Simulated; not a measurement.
# Nb3Mn3Si3, r2SCAN: a self-consistent calculation at fixed positions

Program: an electronic-structure code (development build), plane waves with its own PAW datasets. The cell matches entry 1008919 of the Crystallography Open Database, at 1.034 times its volume per atom.

## Input

Lengths are in Å, energies in eV and positions fractional. Keys for the starting density, mixing and convergence are left out.

```yaml
crystal:
  lattice:
    - [6.4889681, 0.0, 0.0]
    - [-3.24448405, 5.61961224, 0.0]
    - [0.0, 0.0, 3.59340768]
  atoms:
    - { symbol: Nb, position: [0.589, 0.0, 0.5] }
    - { symbol: Nb, position: [0.411, 0.411, 0.5] }
    - { symbol: Nb, position: [0.0, 0.589, 0.5] }
    - { symbol: Mn, position: [0.242, 0.0, 0.0] }
    - { symbol: Mn, position: [0.758, 0.758, 0.0] }
    - { symbol: Mn, position: [0.0, 0.242, 0.0] }
    - { symbol: Si, position: [0.3333, 0.6667, 0.0] }
    - { symbol: Si, position: [0.6667, 0.3333, 0.0] }
    - { symbol: Si, position: [0.0, 0.0, 0.5] }
kpoints:
  mp_grid: { grid: [3, 3, 5], shift: [0.0, 0.0, 0.5] }
magnetization:
  spin_polarized: false
scf:
  occupations: { method: fermi_dirac }
hamiltonian:
  pseudopotentials: { kind: paw }
  xc: r2scan
basis:
  ecutwfc: 500
```

## Result

- Free energy: -27323.5746 eV per cell, -3035.9527 eV per atom (its zero depends on the PAW datasets)
- Energy extrapolated to zero smearing: -27323.4378 eV per cell
- Valence electrons: 96
- k-points at the start of the run: 12
- Spin: not polarised

Electrons near each atom are the smooth valence density's integral over a sphere (radii in Å: Nb 1.40, Mn 1.40, Si 1.40). The spheres may overlap, only waves up to 11 Å⁻¹ are summed, and the values aren't ionic charges.

| Atom | Electrons |
|---|---|
| Nb 1 | 11.30 |
| Nb 2 | 11.30 |
| Nb 3 | 11.30 |
| Mn 4 | 14.86 |
| Mn 5 | 14.86 |
| Mn 6 | 14.86 |
| Si 7 | 3.85 |
| Si 8 | 3.85 |
| Si 9 | 4.07 |

Long-wave Fourier components of the smooth valence density, as its integral over the cell times exp(-iG·r), in electrons:

| h k l | d, Å | Re | Im |
|---|---|---|---|
| 0 1 0 | 5.620 | 7.40 | 0.00 |
| 1 0 0 | 5.620 | 7.40 | 0.00 |
| 1 -1 0 | 5.620 | 7.40 | 0.00 |
| 0 0 1 | 3.593 | 12.1 | 0.00 |
| 1 1 0 | 3.244 | -15.0 | -6.38 |
| 1 -2 0 | 3.244 | -15.0 | -6.38 |
| 2 -1 0 | 3.244 | -15.0 | 6.38 |
| 0 1 1 | 3.027 | 14.0 | 0.00 |
| 0 1 -1 | 3.027 | 14.0 | 0.00 |
| 1 0 1 | 3.027 | 14.0 | 0.00 |
| 1 0 -1 | 3.027 | 14.0 | 0.00 |
| 1 -1 1 | 3.027 | 14.0 | 0.00 |
| 1 -1 -1 | 3.027 | 14.0 | 0.00 |
| 0 2 0 | 2.810 | 1.76 | 0.00 |

This state isn't known to be the ground state.
